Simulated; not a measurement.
# HSiGaCa, HSE06 with spin-orbit coupling: a self-consistent calculation at fixed positions

Program: an electronic-structure code (development build), plane waves with its own PAW datasets. The cell is strained, with displaced atoms. It was generated, and needn't be a real material.

## Input

Lengths are in Å, energies in eV and positions fractional. Keys for the starting density, mixing and convergence are left out.

```yaml
crystal:
  lattice:
    - [4.170305, -0.025964, -0.055669]
    - [-2.107638, 3.653532, 0.042497]
    - [-0.064809, 0.019711, 4.982126]
  atoms:
    - { symbol: H, position: [0.668831, 0.352091, 0.946675] }
    - { symbol: Si, position: [0.343585, 0.656347, 0.438887] }
    - { symbol: Ga, position: [0.68156, 0.340364, 0.546964] }
    - { symbol: Ca, position: [0.988051, 0.000479, 0.99752] }
kpoints:
  mp_grid: { grid: [3, 3, 2], shift: [0, 0, 0] }
magnetization:
  noncollinear: true
  spin_orbit: true
scf:
  occupations: { method: fermi_dirac }
hamiltonian:
  pseudopotentials: { kind: paw_fr }
  xc: hse06
basis:
  ecutwfc: 420
```

## Result

The hybrid ran on the mesh above. Its free energy and density were then corrected to a 5×5×4 mesh, by adding the change that a PBE run showed between the two meshes.

- Free energy: -6253.9756 eV per cell, -1563.4939 eV per atom (its zero depends on the PAW datasets)
- Valence electrons: 28
- k-points at the start of the run: 10
- Spin: spinor wavefunctions, with every site's spin moment under 0.01 μB

Electrons near each atom are the smooth valence density's integral over a sphere (radii in Å: H 0.66, Si 1.40, Ga 1.40, Ca 1.40). The spheres may overlap, only waves up to 11 Å⁻¹ are summed, and the values aren't ionic charges.

| Atom | Electrons |
|---|---|
| H 1 | 0.64 |
| Si 2 | 3.32 |
| Ga 3 | 12.13 |
| Ca 4 | 8.32 |

Long-wave Fourier components of the smooth valence density, as its integral over the cell times exp(-iG·r), in electrons:

| h k l | d, Å | Re | Im |
|---|---|---|---|
| 0 0 1 | 4.981 | -4.55 | 2.67 |
| 0 1 0 | 3.640 | -0.47 | -7.61 |
| 1 -1 0 | 3.637 | -0.08 | -6.99 |
| 1 0 0 | 3.599 | 0.81 | 8.77 |
| 1 -1 -1 | 2.975 | 7.48 | 7.44 |
| 0 1 1 | 2.950 | 12.9 | 4.68 |
| 1 0 -1 | 2.943 | 12.1 | -5.13 |
| 0 1 -1 | 2.928 | 7.43 | 7.14 |
| 1 -1 1 | 2.901 | 12.8 | 4.89 |
| 1 0 1 | 2.891 | 6.19 | -6.91 |
| 0 0 2 | 2.490 | 12.3 | -3.69 |
| 1 -2 0 | 2.109 | 11.6 | 0.38 |
| 1 1 0 | 2.086 | 11.4 | -0.77 |
| 2 -1 0 | 2.084 | 11.3 | -0.40 |

This state isn't known to be the ground state.
